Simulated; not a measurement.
# P8Pa6, PBE: a self-consistent calculation at fixed positions

Program: an electronic-structure code (development build), plane waves with its own PAW datasets. The cell is strained, with displaced atoms. It was generated, and needn't be a real material.

## Input

Lengths are in Å, energies in eV and positions fractional. Keys for the starting density, mixing and convergence are left out.

```yaml
crystal:
  lattice:
    - [-4.062022, 3.95376, 4.134056]
    - [4.002237, -3.993163, 4.113674]
    - [4.049932, 3.981073, -4.173459]
  atoms:
    - { symbol: P, position: [0.183235, 0.191067, 0.181031] }
    - { symbol: P, position: [0.801543, 0.457385, 0.959932] }
    - { symbol: P, position: [0.503407, 0.021962, 0.326302] }
    - { symbol: P, position: [0.996862, 0.863489, 0.510979] }
    - { symbol: P, position: [0.329678, 0.476756, 0.986493] }
    - { symbol: P, position: [0.650646, 0.652834, 0.654472] }
    - { symbol: P, position: [0.998844, 0.361239, 0.491595] }
    - { symbol: P, position: [0.499425, 0.012501, 0.837685] }
    - { symbol: Pa, position: [0.244641, 0.655923, 0.406917] }
    - { symbol: Pa, position: [0.390788, 0.261757, 0.642236] }
    - { symbol: Pa, position: [0.72945, 0.870986, 0.104581] }
    - { symbol: Pa, position: [0.116576, 0.739436, 0.862228] }
    - { symbol: Pa, position: [0.622382, 0.345023, 0.231702] }
    - { symbol: Pa, position: [0.91226, 0.117699, 0.744507] }
kpoints:
  mp_grid: { grid: [3, 3, 3], shift: [0.5, 0.0, 0.5] }
magnetization:
  spin_polarized: false
scf:
  occupations: { method: fermi_dirac }
  lower_state_search: "off"
hamiltonian:
  pseudopotentials: { kind: paw }
  xc: pbe
basis:
  ecutwfc: 420
```

## Result

- Free energy: -87946.2563 eV per cell, -6281.8754 eV per atom (its zero depends on the PAW datasets)
- Energy extrapolated to zero smearing: -87945.9917 eV per cell
- Valence electrons: 118
- k-points at the start of the run: 14
- Spin: not polarised

Electrons near each atom are the smooth valence density's integral over a sphere (radii in Å: P 1.39, Pa 1.40). The spheres may overlap, only waves up to 11 Å⁻¹ are summed, and the values aren't ionic charges.

| Atom | Electrons |
|---|---|
| P 1 | 4.80 |
| P 2 | 4.97 |
| P 3 | 4.93 |
| P 4 | 5.17 |
| P 5 | 4.96 |
| P 6 | 4.89 |
| P 7 | 5.06 |
| P 8 | 5.16 |
| Pa 9 | 9.87 |
| Pa 10 | 10.03 |
| Pa 11 | 9.81 |
| Pa 12 | 9.85 |
| Pa 13 | 10.03 |
| Pa 14 | 10.01 |

Long-wave Fourier components of the smooth valence density, as the integral over the cell of the density times exp(-iG·r), in electrons:

| h k l | d, Å | Re | Im |
|---|---|---|---|
| 1 0 -1 | 5.804 | -5.29 | 0.24 |
| 0 1 -1 | 5.746 | 2.27 | -0.54 |
| 0 1 0 | 5.719 | 0.99 | -2.44 |
| 1 0 0 | 5.690 | -1.26 | -0.83 |
| 1 -1 0 | 5.660 | -1.08 | -1.96 |
| 0 0 1 | 5.643 | 0.10 | 4.63 |
| 1 1 -1 | 4.123 | -2.86 | -1.53 |
| 1 -1 -1 | 4.026 | 1.44 | -3.49 |
| 1 -1 1 | 3.967 | 1.64 | 3.87 |
| 1 1 -2 | 3.357 | -3.87 | -9.29 |
| 2 0 -1 | 3.338 | 4.60 | -15.3 |
| 0 2 -1 | 3.328 | -5.18 | 9.56 |
| 1 0 -2 | 3.309 | -5.62 | -11.9 |
| 2 -1 -1 | 3.306 | -1.50 | 6.70 |

This state isn't known to be the ground state.
